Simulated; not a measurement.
# Ag2CdSnTe4, r2SCAN: a self-consistent calculation at fixed positions

Program: an electronic-structure code (development build), plane waves with its own PAW datasets. The cell is a known structure type with other elements put in, at an estimated volume. It was generated, and needn't be a real material.

## Input

Lengths are in Å, energies in eV and positions fractional. Keys for the starting density, mixing and convergence are left out.

```yaml
crystal:
  lattice:
    - [-4.142747, 4.142747, 3.548797]
    - [4.142747, -4.142747, 3.548797]
    - [4.142747, 4.142747, -3.548797]
  atoms:
    - { symbol: Ag, position: [0.5, 0.0, 0.5] }
    - { symbol: Ag, position: [0.0, 0.5, 0.5] }
    - { symbol: Cd, position: [0.5, 0.5, 0.0] }
    - { symbol: Sn, position: [0.0, 0.0, 0.0] }
    - { symbol: Te, position: [0.42166, 0.42166, 0.36418] }
    - { symbol: Te, position: [0.57834, 0.94252, 0.0] }
    - { symbol: Te, position: [0.05748, 0.05748, 0.63582] }
    - { symbol: Te, position: [0.94252, 0.57834, 0.0] }
kpoints:
  mp_grid: { grid: [4, 4, 3], shift: [0.0, 0.0, 0.0] }
magnetization:
  spin_polarized: false
scf:
  occupations: { method: methfessel_paxton, width: 0.0846 }
  lower_state_search: "off"
hamiltonian:
  pseudopotentials: { kind: paw }
  xc: r2scan
basis:
  ecutwfc: 500
```

## Result

- Free energy: -57494.0636 eV per cell, -7186.7579 eV per atom (its zero depends on the PAW datasets)
- Energy extrapolated to zero smearing: -57494.0637 eV per cell
- Valence electrons: 136
- k-points at the start of the run: 17
- Spin: not polarised

Electrons near each atom are the smooth valence density's integral over a sphere (radii in Å: Ag 1.40, Cd 1.40, Sn 1.40, Te 1.40). The spheres may overlap, only waves up to 11 Å⁻¹ are summed, and the values aren't ionic charges.

| Atom | Electrons |
|---|---|
| Ag 1 | 17.73 |
| Ag 2 | 17.73 |
| Cd 3 | 18.73 |
| Sn 4 | 12.28 |
| Te 5 | 14.12 |
| Te 6 | 14.12 |
| Te 7 | 14.12 |
| Te 8 | 14.12 |

Long-wave Fourier components of the smooth valence density, as its integral over the cell times exp(-iG·r), in electrons:

| h k l | d, Å | Re | Im |
|---|---|---|---|
| 0 0 1 | 5.859 | 5.08 | 0.00 |
| 1 -1 0 | 5.859 | 5.08 | 0.00 |
| 0 1 0 | 5.390 | -4.56 | 0.00 |
| 0 1 -1 | 5.390 | -4.55 | 0.00 |
| 1 0 0 | 5.390 | -4.56 | 0.00 |
| 1 0 -1 | 5.390 | -4.55 | 0.00 |
| 1 -1 1 | 4.143 | 25.2 | 0.00 |
| 1 -1 -1 | 4.143 | 25.2 | 0.00 |
| 1 1 -1 | 3.549 | 9.41 | 0.00 |
| 0 1 1 | 3.285 | -6.23 | 27.8 |
| 0 1 -2 | 3.285 | -6.23 | 27.8 |
| 1 0 1 | 3.285 | -6.23 | 27.8 |
| 1 0 -2 | 3.285 | -6.23 | 27.8 |
| 1 -2 0 | 3.285 | -6.23 | 27.8 |

This state isn't known to be the ground state.
